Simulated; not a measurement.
# Bi2Na2F12, r2SCAN: a self-consistent calculation at fixed positions

Program: an electronic-structure code (development build), plane waves with its own PAW datasets. The cell is a slab in vacuum. It was generated, and needn't be a real material.

## Input

Lengths are in Å, energies in eV and positions fractional. Keys for the starting density, mixing and convergence are left out.

```yaml
crystal:
  lattice:
    - [6.02877, 0.0, 0.0]
    - [-2.732261, -4.857462, 0.0]
    - [0.0, 0.0, 25.3231241]
  atoms:
    - { symbol: Bi, position: [0.858489, 0.307806, 0.4497523] }
    - { symbol: Bi, position: [0.548538, 0.650775, 0.62802584] }
    - { symbol: Na, position: [0.403613, 0.519129, 0.3536571] }
    - { symbol: Na, position: [0.181064, 0.908809, 0.52973352] }
    - { symbol: F, position: [0.206946, 0.862322, 0.33566159] }
    - { symbol: F, position: [0.950873, 0.195574, 0.51565478] }
    - { symbol: F, position: [0.04856, 0.666696, 0.43863911] }
    - { symbol: F, position: [0.799109, 0.065904, 0.6261346] }
    - { symbol: F, position: [0.11245, 0.21553, 0.4163165] }
    - { symbol: F, position: [0.859615, 0.563979, 0.59354556] }
    - { symbol: F, position: [0.653022, 0.284111, 0.37129451] }
    - { symbol: F, position: [0.433439, 0.685471, 0.55321326] }
    - { symbol: F, position: [0.598675, 0.896093, 0.45120187] }
    - { symbol: F, position: [0.377036, 0.25381, 0.62779382] }
    - { symbol: F, position: [0.559223, 0.351449, 0.49205194] }
    - { symbol: F, position: [0.338762, 0.73199, 0.66433841] }
kpoints:
  mp_grid: { grid: [4, 4, 1], shift: [0.5, 0.5, 0.0] }
magnetization:
  spin_polarized: false
scf:
  occupations: { method: methfessel_paxton, width: 0.1596 }
  lower_state_search: "off"
hamiltonian:
  pseudopotentials: { kind: paw }
  xc: r2scan
efield:
  axis: 3
  dipole_correction: true
basis:
  ecutwfc: 500
```

## Result

- Free energy: -37510.9171 eV per cell, -2344.4323 eV per atom (its zero depends on the PAW datasets)
- Energy extrapolated to zero smearing: -37510.9135 eV per cell
- Valence electrons: 132
- k-points at the start of the run: 8
- Spin: not polarised

Electrons near each atom are the smooth valence density's integral over a sphere (radii in Å: Bi 1.40, Na 1.40, F 0.96). The spheres may overlap, only waves up to 11 Å⁻¹ are summed, and the values aren't ionic charges.

| Atom | Electrons |
|---|---|
| Bi 1 | 13.38 |
| Bi 2 | 13.35 |
| Na 3 | 8.09 |
| Na 4 | 8.11 |
| F 5 | 6.50 |
| F 6 | 6.73 |
| F 7 | 6.83 |
| F 8 | 6.65 |
| F 9 | 6.71 |
| F 10 | 6.60 |
| F 11 | 6.61 |
| F 12 | 6.69 |
| F 13 | 6.67 |
| F 14 | 6.72 |
| F 15 | 6.64 |
| F 16 | 6.83 |

Long-wave Fourier components of the smooth valence density, as its integral over the cell times exp(-iG·r), in electrons:

| h k l | d, Å | Re | Im |
|---|---|---|---|
| 0 0 1 | 25.323 | -106 | 3.78 |
| 0 0 2 | 12.662 | 45.4 | -4.03 |
| 0 0 3 | 8.441 | 9.22 | -0.77 |
| 0 0 4 | 6.331 | -28.4 | 9.09 |
| 1 0 0 | 5.255 | -10.8 | 0.34 |
| 1 0 1 | 5.145 | 0.23 | -14.0 |
| 1 0 -1 | 5.145 | 7.50 | 5.71 |
| 0 0 5 | 5.065 | 13.3 | -16.9 |
| 1 -1 0 | 4.989 | -7.81 | 9.41 |
| 1 -1 1 | 4.894 | -1.03 | 1.14 |
| 1 -1 -1 | 4.894 | 16.2 | -15.4 |
| 0 1 0 | 4.857 | -10.2 | -0.06 |
| 1 0 2 | 4.853 | 14.0 | 24.9 |
| 1 0 -2 | 4.853 | 7.93 | -3.57 |

This state isn't known to be the ground state.
